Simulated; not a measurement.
# Nd2O2Pb2, PBE: a self-consistent calculation at fixed positions

Program: an electronic-structure code (development build), plane waves with its own PAW datasets. The cell is a known structure type with other elements put in, at an estimated volume. It was generated, and needn't be a real material.

## Input

Lengths are in Å, energies in eV and positions fractional. Keys for the starting density, mixing and convergence are left out.

```yaml
crystal:
  lattice:
    - [4.048826, 0.0, 0.0]
    - [0.0, 4.048826, 0.0]
    - [0.0, 0.0, 7.679365]
  atoms:
    - { symbol: Nd, position: [0.0, 0.5, 0.16] }
    - { symbol: Nd, position: [0.5, 0.0, 0.84] }
    - { symbol: O, position: [0.0, 0.0, 0.0] }
    - { symbol: O, position: [0.5, 0.5, 0.0] }
    - { symbol: Pb, position: [0.0, 0.5, 0.64] }
    - { symbol: Pb, position: [0.5, 0.0, 0.36] }
kpoints:
  mp_grid: { grid: [5, 5, 3], shift: [0.5, 0.5, 0.0] }
magnetization:
  spin_polarized: false
scf:
  occupations: { method: gaussian, width: 0.1129 }
  lower_state_search: "off"
hamiltonian:
  pseudopotentials: { kind: paw }
  xc: pbe
basis:
  ecutwfc: 420
```

## Result

- Free energy: -39612.2104 eV per cell, -6602.0351 eV per atom (its zero depends on the PAW datasets)
- Energy extrapolated to zero smearing: -39612.1005 eV per cell
- Valence electrons: 68
- k-points at the start of the run: 12
- Spin: not polarised

Electrons near each atom are the smooth valence density's integral over a sphere (radii in Å: Nd 1.40, O 0.95, Pb 1.40). The spheres may overlap, only waves up to 11 Å⁻¹ are summed, and the values aren't ionic charges.

| Atom | Electrons |
|---|---|
| Nd 1 | 11.62 |
| Nd 2 | 11.62 |
| O 3 | 5.65 |
| O 4 | 5.65 |
| Pb 5 | 12.07 |
| Pb 6 | 12.07 |

Long-wave Fourier components of the smooth valence density, as its integral over the cell times exp(-iG·r), in electrons:

| h k l | d, Å | Re | Im |
|---|---|---|---|
| 0 0 1 | 7.679 | 8.59 | 0.00 |
| 0 0 2 | 3.840 | -0.60 | 0.00 |
| 0 1 1 | 3.582 | 0.00 | -0.12 |
| 0 1 -1 | 3.582 | 0.00 | 0.12 |
| 1 0 1 | 3.582 | 0.00 | 0.12 |
| 1 0 -1 | 3.582 | 0.00 | -0.12 |
| 1 1 0 | 2.863 | -17.6 | 0.00 |
| 1 -1 0 | 2.863 | -17.6 | 0.00 |
| 0 1 2 | 2.786 | 0.00 | 24.3 |
| 0 1 -2 | 2.786 | 0.00 | -24.3 |
| 1 0 2 | 2.786 | 0.00 | -24.3 |
| 1 0 -2 | 2.786 | 0.00 | 24.3 |
| 1 1 1 | 2.683 | 10.6 | 0.00 |
| 1 1 -1 | 2.683 | 10.6 | 0.00 |

This state isn't known to be the ground state.
